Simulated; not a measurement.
# AuY, HSE06: a self-consistent calculation at fixed positions

Program: an electronic-structure code (development build), plane waves with its own PAW datasets. The cell is a known structure type with other elements put in, at an estimated volume. It was generated, and needn't be a real material.

## Input

Lengths are in Å, energies in eV and positions fractional. Keys for the starting density, mixing and convergence are left out.

```yaml
crystal:
  lattice:
    - [3.564364, 0.0, 0.0]
    - [0.0, 3.564364, 0.0]
    - [0.0, 0.0, 3.564364]
  atoms:
    - { symbol: Au, position: [0.0, 0.0, 0.0] }
    - { symbol: "Y", position: [0.5, 0.5, 0.5] }
kpoints:
  mp_grid: { grid: [3, 3, 3], shift: [0, 0, 0] }
magnetization:
  spin_polarized: false
scf:
  occupations: { method: fermi_dirac }
hamiltonian:
  pseudopotentials: { kind: paw }
  xc: hse06
basis:
  ecutwfc: 420
```

## Result

The hybrid ran on the mesh above. Its free energy and density were then corrected to a 5×5×5 mesh, by adding the change that a PBE run showed between the two meshes.

- Free energy: -17004.9260 eV per cell, -8502.4630 eV per atom (its zero depends on the PAW datasets)
- Valence electrons: 30
- k-points at the start of the run: 4
- Spin: not polarised

Electrons near each atom are the smooth valence density's integral over a sphere (radii in Å: Au 1.40, Y 1.40). The spheres may overlap, only waves up to 11 Å⁻¹ are summed, and the values aren't ionic charges.

| Atom | Electrons |
|---|---|
| Au 1 | 17.95 |
| Y 2 | 8.84 |

Long-wave Fourier components of the smooth valence density, as its integral over the cell times exp(-iG·r), in electrons:

| h k l | d, Å | Re | Im |
|---|---|---|---|
| 0 0 1 | 3.564 | 7.23 | 0.00 |
| 0 1 0 | 3.564 | 7.23 | 0.00 |
| 1 0 0 | 3.564 | 7.23 | 0.00 |
| 0 1 1 | 2.520 | 13.9 | 0.00 |
| 0 1 -1 | 2.520 | 13.9 | 0.00 |
| 1 0 1 | 2.520 | 13.9 | 0.00 |
| 1 0 -1 | 2.520 | 13.9 | 0.00 |
| 1 1 0 | 2.520 | 13.9 | 0.00 |
| 1 -1 0 | 2.520 | 13.9 | 0.00 |
| 1 1 1 | 2.058 | 4.22 | 0.00 |
| 1 1 -1 | 2.058 | 4.22 | 0.00 |
| 1 -1 1 | 2.058 | 4.22 | 0.00 |
| 1 -1 -1 | 2.058 | 4.22 | 0.00 |
| 0 0 2 | 1.782 | 7.80 | 0.00 |

This state isn't known to be the ground state.
